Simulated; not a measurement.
# Cu4PtSi2Ga7, PBE: a self-consistent calculation at fixed positions

Program: an electronic-structure code (development build), plane waves with its own PAW datasets. The cell is a known structure type with other elements put in, then strained and with its atoms displaced. It was generated, and needn't be a real material.

## Input

Lengths are in Å, energies in eV and positions fractional. Keys for the starting density, mixing and convergence are left out.

```yaml
crystal:
  lattice:
    - [-0.014471, 5.171866, -0.024612]
    - [5.639111, -2.601664, 0.026649]
    - [1.187035, 0.034016, -7.831302]
  atoms:
    - { symbol: Cu, position: [0.699344, 0.398392, 0.865411] }
    - { symbol: Cu, position: [0.308469, 0.58604, 0.133838] }
    - { symbol: Pt, position: [0.004694, 0.002531, 0.000966] }
    - { symbol: Cu, position: [0.158544, 0.268675, 0.566618] }
    - { symbol: Cu, position: [0.888781, 0.720231, 0.432139] }
    - { symbol: Si, position: [0.410125, 0.849751, 0.715855] }
    - { symbol: Si, position: [0.564378, 0.14247, 0.285698] }
    - { symbol: Ga, position: [0.060336, 0.578616, 0.65217] }
    - { symbol: Ga, position: [0.483324, 0.427833, 0.351695] }
    - { symbol: Ga, position: [0.336896, 0.132052, 0.777986] }
    - { symbol: Ga, position: [0.198062, 0.863245, 0.217674] }
    - { symbol: Ga, position: [0.604219, 0.720519, 0.912751] }
    - { symbol: Ga, position: [0.877504, 0.252031, 0.090696] }
    - { symbol: Ga, position: [0.71872, 0.996866, 0.498445] }
kpoints:
  mp_grid: { grid: [4, 3, 3], shift: [0.0, 0.0, 0.5] }
magnetization:
  spin_polarized: false
scf:
  occupations: { method: fermi_dirac }
  lower_state_search: "off"
hamiltonian:
  pseudopotentials: { kind: paw }
  xc: pbe
basis:
  ecutwfc: 420
```

## Result

- Free energy: -66762.5569 eV per cell, -4768.7541 eV per atom (its zero depends on the PAW datasets)
- Energy extrapolated to zero smearing: -66762.4746 eV per cell
- Valence electrons: 193
- k-points at the start of the run: 19
- Spin: not polarised

Electrons near each atom are the smooth valence density's integral over a sphere (radii in Å: Cu 1.40, Pt 1.40, Si 1.40, Ga 1.40). The spheres may overlap, only waves up to 11 Å⁻¹ are summed, and the values aren't ionic charges.

| Atom | Electrons |
|---|---|
| Cu 1 | 18.91 |
| Cu 2 | 18.93 |
| Pt 3 | 17.53 |
| Cu 4 | 18.89 |
| Cu 5 | 18.92 |
| Si 6 | 4.49 |
| Si 7 | 4.41 |
| Ga 8 | 12.60 |
| Ga 9 | 12.57 |
| Ga 10 | 13.03 |
| Ga 11 | 12.94 |
| Ga 12 | 12.79 |
| Ga 13 | 12.98 |
| Ga 14 | 12.58 |

Long-wave Fourier components of the smooth valence density, as its integral over the cell times exp(-iG·r), in electrons:

| h k l | d, Å | Re | Im |
|---|---|---|---|
| 0 0 1 | 7.834 | 4.95 | -0.27 |
| 0 1 0 | 5.570 | -11.3 | -1.09 |
| 0 1 1 | 4.893 | 21.8 | -0.86 |
| 1 -1 0 | 4.703 | 18.5 | -2.86 |
| 1 0 0 | 4.678 | 15.0 | -3.69 |
| 0 1 -1 | 4.253 | -19.2 | -1.16 |
| 1 0 1 | 4.147 | -19.7 | 1.69 |
| 1 -1 -1 | 4.131 | -19.0 | 5.27 |
| 1 -1 1 | 3.940 | 3.49 | 4.51 |
| 0 0 2 | 3.917 | 21.1 | -0.35 |
| 1 0 -1 | 3.898 | -1.80 | 4.96 |
| 0 1 2 | 3.453 | 4.34 | -2.10 |
| 1 0 2 | 3.113 | -20.4 | -0.40 |
| 1 -1 -2 | 3.092 | -19.9 | 2.98 |

This state isn't known to be the ground state.
